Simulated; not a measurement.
# Cl2N2Hf2, a composed functional: a self-consistent calculation at fixed positions

Program: an electronic-structure code (development build), plane waves with its own PAW datasets. The cell is a known structure type with other elements put in, then strained and with its atoms displaced. It was generated, and needn't be a real material.

## Input

Lengths are in Å, energies in eV and positions fractional. Keys for the starting density, mixing and convergence are left out.

```yaml
crystal:
  lattice:
    - [3.944072, -0.038533, 0.016014]
    - [-0.033332, 3.378932, -0.005854]
    - [0.033627, -0.01421, 7.993896]
  atoms:
    - { symbol: Cl, position: [0.239144, 0.194817, 0.35737] }
    - { symbol: Cl, position: [0.772724, 0.733695, 0.668938] }
    - { symbol: "N", position: [0.225815, 0.224131, 0.965385] }
    - { symbol: "N", position: [0.754269, 0.746251, 0.077999] }
    - { symbol: Hf, position: [0.253092, 0.786454, 0.111097] }
    - { symbol: Hf, position: [0.744547, 0.292397, 0.916283] }
kpoints:
  mp_grid: { grid: [5, 5, 3], shift: [0.5, 0.5, 0.5] }
magnetization:
  spin_polarized: false
scf:
  occupations: { method: fermi_dirac, width: 0.1114 }
  lower_state_search: "off"
hamiltonian:
  pseudopotentials: { kind: paw }
  xc: { exchange: r2scan, correlation: pbesol }
basis:
  ecutwfc: 500
```

## Result

- Free energy: -34446.7760 eV per cell, -5741.1293 eV per atom (its zero depends on the PAW datasets)
- Energy extrapolated to zero smearing: -34446.7760 eV per cell
- Valence electrons: 76
- k-points at the start of the run: 38
- Spin: not polarised

Electrons near each atom are the smooth valence density's integral over a sphere (radii in Å: Cl 1.28, N 1.02, Hf 1.40). The spheres may overlap, only waves up to 11 Å⁻¹ are summed, and the values aren't ionic charges.

| Atom | Electrons |
|---|---|
| Cl 1 | 6.32 |
| Cl 2 | 6.29 |
| N 3 | 5.39 |
| N 4 | 5.31 |
| Hf 5 | 24.90 |
| Hf 6 | 24.61 |

Long-wave Fourier components of the smooth valence density, as its integral over the cell times exp(-iG·r), in electrons:

| h k l | d, Å | Re | Im |
|---|---|---|---|
| 0 0 1 | 7.994 | 41.2 | -4.07 |
| 0 0 2 | 3.997 | 16.2 | -3.49 |
| 1 0 0 | 3.943 | 0.66 | -0.03 |
| 1 0 1 | 3.548 | -26.8 | 2.44 |
| 1 0 -1 | 3.525 | 25.4 | 1.83 |
| 0 1 0 | 3.378 | 0.86 | 0.46 |
| 0 1 -1 | 3.116 | -17.3 | 4.69 |
| 0 1 1 | 3.108 | 15.1 | -7.59 |
| 1 0 2 | 2.819 | -21.1 | 3.07 |
| 1 0 -2 | 2.796 | 20.8 | 3.43 |
| 0 0 3 | 2.665 | 0.51 | -0.58 |
| 1 -1 0 | 2.591 | -18.7 | -9.57 |
| 0 1 -2 | 2.584 | -37.9 | -1.14 |
| 0 1 2 | 2.576 | 35.7 | -12.3 |

This state isn't known to be the ground state.
